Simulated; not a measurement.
# P6HfCo6, PBE: a self-consistent calculation at fixed positions

Program: an electronic-structure code (development build), plane waves with its own PAW datasets. The cell is a known structure type with other elements put in, then strained and with its atoms displaced. It was generated, and needn't be a real material.

## Input

Lengths are in Å, energies in eV and positions fractional. Keys for the starting density, mixing and convergence are left out.

```yaml
crystal:
  lattice:
    - [2.53585, 4.251817, 0.013452]
    - [-2.57938, 4.276949, 0.052458]
    - [-0.060179, 0.058708, 7.913669]
  atoms:
    - { symbol: P, position: [0.352478, 0.332231, 0.996429] }
    - { symbol: P, position: [0.651897, 0.690601, 0.992398] }
    - { symbol: P, position: [0.001405, 0.026656, 0.323019] }
    - { symbol: P, position: [0.995685, 0.976553, 0.668497] }
    - { symbol: Hf, position: [0.005187, 0.000993, 0.980646] }
    - { symbol: Co, position: [0.508872, 0.459777, 0.252787] }
    - { symbol: Co, position: [0.466572, 0.010352, 0.241804] }
    - { symbol: Co, position: [0.989008, 0.508328, 0.269255] }
    - { symbol: Co, position: [0.003865, 0.497461, 0.734594] }
    - { symbol: Co, position: [0.557714, 0.983267, 0.764309] }
    - { symbol: Co, position: [0.50104, 0.458638, 0.748258] }
    - { symbol: P, position: [0.323701, 0.321299, 0.518936] }
    - { symbol: P, position: [0.706639, 0.641145, 0.519153] }
kpoints:
  mp_grid: { grid: [4, 4, 3], shift: [0.0, 0.0, 0.0] }
magnetization:
  spin_polarized: false
scf:
  occupations: { method: fermi_dirac }
  lower_state_search: "off"
hamiltonian:
  pseudopotentials: { kind: paw }
  xc: pbe
basis:
  ecutwfc: 420
```

## Result

- Free energy: -51015.3265 eV per cell, -3924.2559 eV per atom (its zero depends on the PAW datasets)
- Energy extrapolated to zero smearing: -51015.0864 eV per cell
- Valence electrons: 158
- k-points at the start of the run: 26
- Spin: not polarised

Electrons near each atom are the smooth valence density's integral over a sphere (radii in Å: P 1.39, Hf 1.40, Co 1.39). The spheres may overlap, only waves up to 11 Å⁻¹ are summed, and the values aren't ionic charges.

| Atom | Electrons |
|---|---|
| P 1 | 4.84 |
| P 2 | 4.83 |
| P 3 | 4.53 |
| P 4 | 4.68 |
| Hf 5 | 24.00 |
| Co 6 | 16.90 |
| Co 7 | 16.94 |
| Co 8 | 16.95 |
| Co 9 | 17.36 |
| Co 10 | 17.34 |
| Co 11 | 17.22 |
| P 12 | 4.73 |
| P 13 | 4.73 |

Long-wave Fourier components of the smooth valence density, as its integral over the cell times exp(-iG·r), in electrons:

| h k l | d, Å | Re | Im |
|---|---|---|---|
| 0 0 1 | 7.912 | 18.4 | 4.18 |
| 0 1 0 | 4.405 | -7.11 | -6.71 |
| 1 0 0 | 4.367 | -6.59 | 3.34 |
| 1 1 0 | 4.264 | -8.76 | 7.34 |
| 0 0 2 | 3.956 | -56.7 | 5.72 |
| 0 1 1 | 3.883 | 21.3 | 2.35 |
| 1 0 -1 | 3.832 | 17.5 | -3.31 |
| 0 1 -1 | 3.815 | 25.3 | -1.37 |
| 1 0 1 | 3.815 | 5.47 | 2.12 |
| 1 1 1 | 3.777 | 11.2 | 1.68 |
| 1 1 -1 | 3.730 | 25.8 | -2.37 |
| 0 1 2 | 2.974 | 35.5 | 9.98 |
| 1 0 -2 | 2.940 | 37.0 | -7.31 |
| 1 0 2 | 2.925 | 34.5 | 0.23 |

This state isn't known to be the ground state.
